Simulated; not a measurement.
# Ge4S3, a composed functional: a self-consistent calculation at fixed positions

Program: an electronic-structure code (development build), plane waves with its own PAW datasets. The cell is a crystal's, with a point defect. It was generated, and needn't be a real material.

## Input

Lengths are in Å, energies in eV and positions fractional. Keys for the starting density, mixing and convergence are left out.

```yaml
crystal:
  lattice:
    - [-2.555517, 2.558312, 5.112414]
    - [2.541849, -2.547665, 5.100256]
    - [2.552494, 2.5568, -0.000755]
  atoms:
    - { symbol: Ge, position: [0.001453, 0.939304, 0.951301] }
    - { symbol: Ge, position: [0.975526, 0.517537, 0.446123] }
    - { symbol: Ge, position: [0.490655, 0.986364, 0.446243] }
    - { symbol: Ge, position: [0.518909, 0.555712, 0.024423] }
    - { symbol: S, position: [0.256687, 0.228476, 0.989664] }
    - { symbol: S, position: [0.268608, 0.749091, 0.546476] }
    - { symbol: S, position: [0.727628, 0.24164, 0.495364] }
kpoints:
  mp_grid: { grid: [3, 3, 5], shift: [0.5, 0.0, 0.0] }
magnetization:
  spin_polarized: false
scf:
  occupations: { method: fermi_dirac }
  lower_state_search: "off"
hamiltonian:
  pseudopotentials: { kind: paw }
  xc: { exchange: r2scan, correlation: pbe }
total_charge: -1
basis:
  ecutwfc: 500
```

## Result

- Free energy: -19914.9925 eV per cell, -2844.9989 eV per atom (its zero depends on the PAW datasets)
- Energy extrapolated to zero smearing: -19914.9451 eV per cell
- Valence electrons: 75
- k-points at the start of the run: 23
- Spin: not polarised

Electrons near each atom are the smooth valence density's integral over a sphere (radii in Å: Ge 1.40, S 1.32). The spheres may overlap, only waves up to 11 Å⁻¹ are summed, and the values aren't ionic charges.

| Atom | Electrons |
|---|---|
| Ge 1 | 12.88 |
| Ge 2 | 12.65 |
| Ge 3 | 12.96 |
| Ge 4 | 12.85 |
| S 5 | 5.41 |
| S 6 | 5.73 |
| S 7 | 5.43 |

Long-wave Fourier components of the smooth valence density, as its integral over the cell times exp(-iG·r), in electrons:

| h k l | d, Å | Re | Im |
|---|---|---|---|
| 1 0 0 | 5.902 | -1.48 | -2.20 |
| 0 1 0 | 5.883 | 0.75 | 6.51 |
| 1 1 0 | 5.106 | 2.30 | -3.33 |
| 0 0 1 | 3.613 | -2.58 | -4.37 |
| 1 -1 0 | 3.607 | -4.03 | -4.54 |
| 1 0 1 | 3.083 | 2.03 | 1.72 |
| 2 1 0 | 3.083 | -0.66 | 11.5 |
| 0 1 -1 | 3.081 | 0.35 | -1.73 |
| 1 0 -1 | 3.080 | -1.17 | -6.97 |
| 0 1 1 | 3.076 | -0.86 | 6.50 |
| 1 2 0 | 3.075 | 1.03 | 13.4 |
| 2 0 0 | 2.951 | 29.8 | 1.66 |
| 1 1 -1 | 2.950 | 29.4 | -7.84 |
| 1 1 1 | 2.949 | 25.0 | 8.40 |

This state isn't known to be the ground state.
